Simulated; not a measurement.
# AuAg2Cl6, r2SCAN: a self-consistent calculation at fixed positions

Program: an electronic-structure code (development build), plane waves with its own PAW datasets. The cell is a known structure type with other elements put in, at an estimated volume. It was generated, and needn't be a real material.

## Input

Lengths are in Å, energies in eV and positions fractional. Keys for the starting density, mixing and convergence are left out.

```yaml
crystal:
  lattice:
    - [6.588363, 0.0, 0.0]
    - [-3.294182, 5.705695, 0.0]
    - [-3.294182, 1.901898, 5.58978]
  atoms:
    - { symbol: Au, position: [0.5, 0.5, 0.5001] }
    - { symbol: Ag, position: [0.7657, 0.2343, 0.297] }
    - { symbol: Ag, position: [0.2343, 0.7657, 0.703] }
    - { symbol: Cl, position: [0.37217, 0.26833, 0.25641] }
    - { symbol: Cl, position: [0.73167, 0.84743, 0.25641] }
    - { symbol: Cl, position: [0.15257, 0.62783, 0.25641] }
    - { symbol: Cl, position: [0.62783, 0.73167, 0.74359] }
    - { symbol: Cl, position: [0.26833, 0.15257, 0.74359] }
    - { symbol: Cl, position: [0.84743, 0.37217, 0.74359] }
kpoints:
  mp_grid: { grid: [4, 4, 3], shift: [0.5, 0.5, 0.0] }
magnetization:
  spin_polarized: false
scf:
  occupations: { method: fermi_dirac, width: 0.1043 }
  lower_state_search: "off"
hamiltonian:
  pseudopotentials: { kind: paw }
  xc: r2scan
basis:
  ecutwfc: 500
```

## Result

- Free energy: -34876.1839 eV per cell, -3875.1315 eV per atom (its zero depends on the PAW datasets)
- Energy extrapolated to zero smearing: -34876.0897 eV per cell
- Valence electrons: 99
- k-points at the start of the run: 24
- Spin: not polarised

Electrons near each atom are the smooth valence density's integral over a sphere (radii in Å: Au 1.40, Ag 1.40, Cl 1.28). The spheres may overlap, only waves up to 11 Å⁻¹ are summed, and the values aren't ionic charges.

| Atom | Electrons |
|---|---|
| Au 1 | 18.05 |
| Ag 2 | 17.85 |
| Ag 3 | 17.85 |
| Cl 4 | 6.22 |
| Cl 5 | 6.22 |
| Cl 6 | 6.22 |
| Cl 7 | 6.22 |
| Cl 8 | 6.22 |
| Cl 9 | 6.22 |

Long-wave Fourier components of the smooth valence density, as its integral over the cell times exp(-iG·r), in electrons:

| h k l | d, Å | Re | Im |
|---|---|---|---|
| 0 0 1 | 5.590 | -27.2 | 0.01 |
| 0 1 0 | 5.402 | -15.3 | 0.00 |
| 1 -1 -1 | 5.402 | -15.3 | -0.01 |
| 1 0 0 | 5.402 | -15.3 | 0.00 |
| 0 1 1 | 4.717 | -10.1 | -0.01 |
| 1 -1 0 | 4.717 | -10.1 | 0.00 |
| 1 0 -1 | 4.717 | -10.1 | 0.01 |
| 0 1 -1 | 3.378 | 33.4 | 0.01 |
| 1 -1 -2 | 3.378 | 33.4 | 0.02 |
| 1 0 1 | 3.378 | 33.4 | -0.01 |
| 1 -2 -1 | 3.294 | 28.9 | 0.01 |
| 1 1 0 | 3.294 | 28.9 | 0.00 |
| 2 -1 -1 | 3.294 | 28.9 | 0.01 |
| 0 1 2 | 2.891 | 1.74 | 0.01 |

This state isn't known to be the ground state.
